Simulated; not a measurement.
# I2Cd4GaAs5, r2SCAN: a self-consistent calculation at fixed positions

Program: an electronic-structure code (development build), plane waves with its own PAW datasets. The cell is a crystal's, with a point defect. It was generated, and needn't be a real material.

## Input

Lengths are in Å, energies in eV and positions fractional. Keys for the starting density, mixing and convergence are left out.

```yaml
crystal:
  lattice:
    - [4.436393, 4.726243, -0.006622]
    - [4.101076, -4.431398, -0.008444]
    - [1.501233, 0.049879, -7.432934]
  atoms:
    - { symbol: I, position: [0.619038, 0.861429, 0.958315] }
    - { symbol: I, position: [0.867489, 0.634186, 0.459924] }
    - { symbol: Cd, position: [0.149894, 0.839719, 0.006163] }
    - { symbol: Cd, position: [0.860163, 0.149962, 0.497007] }
    - { symbol: Cd, position: [0.61889, 0.346392, 0.922725] }
    - { symbol: Cd, position: [0.348571, 0.621434, 0.411818] }
    - { symbol: Ga, position: [0.175923, 0.063563, 0.689443] }
    - { symbol: As, position: [0.069045, 0.179325, 0.188712] }
    - { symbol: As, position: [0.02838, 0.433825, 0.973508] }
    - { symbol: As, position: [0.44088, 0.036359, 0.461371] }
    - { symbol: As, position: [0.41203, 0.321712, 0.235866] }
    - { symbol: As, position: [0.320224, 0.423017, 0.75156] }
kpoints:
  mp_grid: { grid: [3, 3, 3], shift: [0.0, 0.5, 0.0] }
magnetization:
  spin_polarized: false
scf:
  occupations: { method: fermi_dirac }
  lower_state_search: "off"
hamiltonian:
  pseudopotentials: { kind: paw }
  xc: r2scan
basis:
  ecutwfc: 500
```

## Result

- Free energy: -76242.2613 eV per cell, -6353.5218 eV per atom (its zero depends on the PAW datasets)
- Energy extrapolated to zero smearing: -76242.2133 eV per cell
- Valence electrons: 202
- k-points at the start of the run: 14
- Spin: not polarised

Electrons near each atom are the smooth valence density's integral over a sphere (radii in Å: I 1.40, Cd 1.40, Ga 1.40, As 1.40). The spheres may overlap, only waves up to 11 Å⁻¹ are summed, and the values aren't ionic charges.

| Atom | Electrons |
|---|---|
| I 1 | 15.13 |
| I 2 | 15.12 |
| Cd 3 | 18.80 |
| Cd 4 | 18.75 |
| Cd 5 | 18.81 |
| Cd 6 | 18.86 |
| Ga 7 | 12.23 |
| As 8 | 14.46 |
| As 9 | 14.45 |
| As 10 | 14.33 |
| As 11 | 14.40 |
| As 12 | 14.29 |

Long-wave Fourier components of the smooth valence density, as its integral over the cell times exp(-iG·r), in electrons:

| h k l | d, Å | Re | Im |
|---|---|---|---|
| 0 0 1 | 7.430 | 2.86 | -4.59 |
| 1 0 0 | 6.391 | -1.56 | -24.8 |
| 0 1 0 | 5.961 | -3.65 | -22.6 |
| 1 0 1 | 5.257 | -1.36 | -4.37 |
| 0 1 1 | 5.012 | -6.56 | -0.33 |
| 1 -1 0 | 4.570 | 4.84 | 2.31 |
| 1 0 -1 | 4.517 | 7.41 | -0.50 |
| 0 1 -1 | 4.356 | -8.27 | 0.15 |
| 1 1 0 | 4.175 | 13.3 | 1.97 |
| 1 1 1 | 3.996 | -0.67 | 0.61 |
| 1 -1 -1 | 3.894 | -7.30 | -14.6 |
| 1 -1 1 | 3.892 | 4.67 | -15.4 |
| 0 0 2 | 3.715 | 49.1 | 29.6 |
| 1 0 2 | 3.448 | -2.07 | 6.67 |

This state isn't known to be the ground state.
